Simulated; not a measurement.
# Pd6Ag2, PBE: a self-consistent calculation at fixed positions

Program: an electronic-structure code (development build), plane waves with its own PAW datasets. The cell is a known structure type with other elements put in, then strained and with its atoms displaced. It was generated, and needn't be a real material.

## Input

Lengths are in Å, energies in eV and positions fractional. Keys for the starting density, mixing and convergence are left out.

```yaml
crystal:
  lattice:
    - [-0.014212, -0.01327, 6.046277]
    - [4.87966, -3.453365, 3.019261]
    - [4.879823, 3.433526, -3.042148]
  atoms:
    - { symbol: Pd, position: [0.538332, 0.963514, 0.533171] }
    - { symbol: Pd, position: [0.991221, 0.041642, 0.438083] }
    - { symbol: Pd, position: [0.542284, 0.488622, 0.044016] }
    - { symbol: Pd, position: [0.024499, 0.530694, 0.986535] }
    - { symbol: Ag, position: [0.492467, 0.994568, 0.000788] }
    - { symbol: Pd, position: [0.438683, 0.543866, 0.467623] }
    - { symbol: Pd, position: [0.05251, 0.484949, 0.552253] }
    - { symbol: Ag, position: [0.983044, 0.042913, 0.015615] }
kpoints:
  mp_grid: { grid: [4, 3, 3], shift: [0.0, 0.0, 0.0] }
magnetization:
  spin_polarized: false
scf:
  occupations: { method: gaussian, width: 0.0145 }
  lower_state_search: "off"
hamiltonian:
  pseudopotentials: { kind: paw }
  xc: pbe
basis:
  ecutwfc: 420
```

## Result

- Free energy: -57011.2414 eV per cell, -7126.4052 eV per atom (its zero depends on the PAW datasets)
- Energy extrapolated to zero smearing: -57011.2402 eV per cell
- Valence electrons: 146
- k-points at the start of the run: 19
- Spin: not polarised

Electrons near each atom are the smooth valence density's integral over a sphere (radii in Å: Pd 1.40, Ag 1.40). The spheres may overlap, only waves up to 11 Å⁻¹ are summed, and the values aren't ionic charges.

| Atom | Electrons |
|---|---|
| Pd 1 | 16.85 |
| Pd 2 | 16.90 |
| Pd 3 | 16.87 |
| Pd 4 | 16.86 |
| Ag 5 | 17.77 |
| Pd 6 | 16.84 |
| Pd 7 | 16.84 |
| Ag 8 | 17.81 |

Long-wave Fourier components of the smooth valence density, as its integral over the cell times exp(-iG·r), in electrons:

| h k l | d, Å | Re | Im |
|---|---|---|---|
| 0 1 0 | 5.630 | 1.34 | 0.32 |
| 0 0 1 | 5.609 | 3.85 | -5.53 |
| 1 0 -1 | 5.151 | -0.16 | 6.04 |
| 1 1 0 | 5.129 | 0.47 | 0.58 |
| 0 1 1 | 4.880 | 0.91 | -7.45 |
| 1 1 -1 | 4.550 | 3.59 | 18.9 |
| 1 0 0 | 4.530 | 0.96 | -3.47 |
| 0 1 -1 | 3.437 | 4.25 | -0.99 |
| 1 -1 -1 | 3.330 | -0.66 | -3.33 |
| 1 0 -2 | 3.329 | -4.35 | -10.5 |
| 1 2 0 | 3.326 | -3.87 | -20.2 |
| 1 1 1 | 3.310 | -2.77 | -22.5 |
| 2 1 -1 | 3.023 | 4.85 | 18.0 |
| 0 2 1 | 2.945 | 0.15 | -7.36 |

This state isn't known to be the ground state.
